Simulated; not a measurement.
# F6FeNb, PBE with spin-orbit coupling: a self-consistent calculation at fixed positions

Program: an electronic-structure code (development build), plane waves with its own PAW datasets. The cell is strained, with displaced atoms. It was generated, and needn't be a real material.

## Input

Lengths are in Å, energies in eV and positions fractional. Keys for the starting density, mixing and convergence are left out.

```yaml
crystal:
  lattice:
    - [5.58506, -0.048358, 0.0038]
    - [-2.834409, 4.533594, 0.085292]
    - [-2.803201, 1.614449, 4.615582]
  atoms:
    - { symbol: F, position: [0.361349, 0.25122, 0.27549] }
    - { symbol: F, position: [0.743986, 0.819474, 0.2431] }
    - { symbol: F, position: [0.170082, 0.677322, 0.266162] }
    - { symbol: F, position: [0.663837, 0.751916, 0.72255] }
    - { symbol: F, position: [0.258426, 0.18643, 0.731674] }
    - { symbol: F, position: [0.8469, 0.367159, 0.726762] }
    - { symbol: Fe, position: [0.995707, 0.99463, 0.005209], spin: 4, spin_axis: [0.89159, 0.40533, -0.20194] }
    - { symbol: Nb, position: [0.479372, 0.488505, 0.505694], spin: 1, spin_axis: [0.89159, 0.40533, -0.20194] }
kpoints:
  mp_grid: { grid: [4, 4, 4], shift: [0.0, 0.0, 0.0] }
magnetization:
  noncollinear: true
  spin_orbit: true
scf:
  occupations: { method: fermi_dirac }
hamiltonian:
  pseudopotentials: { kind: paw_fr }
  xc: pbe
total_charge: 1
basis:
  ecutwfc: 420
```

## Result

- Free energy: -13893.8359 eV per cell, -1736.7295 eV per atom (its zero depends on the PAW datasets)
- Energy extrapolated to zero smearing: -13893.7686 eV per cell
- Valence electrons: 70
- k-points at the start of the run: 64
- Spin: spinor wavefunctions
- Total spin moment of the cell: about (1.8, -1.6, 3.1) μB

Electrons near each atom are the smooth valence density's integral over a sphere (radii in Å: F 0.96, Fe 1.40, Nb 1.40). The spheres may overlap, only waves up to 11 Å⁻¹ are summed, and the values aren't ionic charges. The spin moments are the program's own, under a smooth weight round each atom that overlaps its neighbours', so an atom can show some of a neighbour's spin and they needn't add up to the total.

| Atom | Electrons | Spin moment (x, y, z), μB |
|---|---|---|
| F 1 | 6.72 | 0.05, -0.05, 0.09 |
| F 2 | 6.72 | 0.10, -0.09, 0.17 |
| F 3 | 6.73 | 0.10, -0.09, 0.17 |
| F 4 | 6.75 | 0.06, -0.05, 0.10 |
| F 5 | 6.82 | 0.04, -0.04, 0.07 |
| F 6 | 6.68 | 0.06, -0.06, 0.11 |
| Fe 7 | 15.33 | 1.66, -1.49, 2.84 |
| Nb 8 | 12.20 | -0.04, 0.03, -0.06 |

Long-wave Fourier components of the smooth valence density, as its integral over the cell times exp(-iG·r), in electrons:

| h k l | d, Å | Re | Im |
|---|---|---|---|
| 0 0 1 | 4.586 | 0.07 | -0.28 |
| 1 -1 -1 | 4.546 | 4.83 | -0.29 |
| 1 0 0 | 4.485 | 3.08 | -0.45 |
| 0 1 0 | 4.235 | 2.43 | 0.75 |
| 1 -1 0 | 3.894 | 29.2 | -1.22 |
| 1 0 -1 | 3.847 | 28.6 | 1.47 |
| 0 1 1 | 3.838 | 30.1 | -0.31 |
| 1 -1 -2 | 2.818 | 8.15 | 4.03 |
| 1 0 1 | 2.807 | 10.4 | 2.11 |
| 2 -1 -1 | 2.792 | 4.24 | 1.74 |
| 0 1 -1 | 2.685 | 9.39 | 3.40 |
| 1 -2 -1 | 2.666 | 4.67 | -1.43 |
| 1 1 0 | 2.626 | 2.46 | 1.99 |
| 0 1 2 | 2.389 | 6.65 | -1.24 |

This state isn't known to be the ground state.
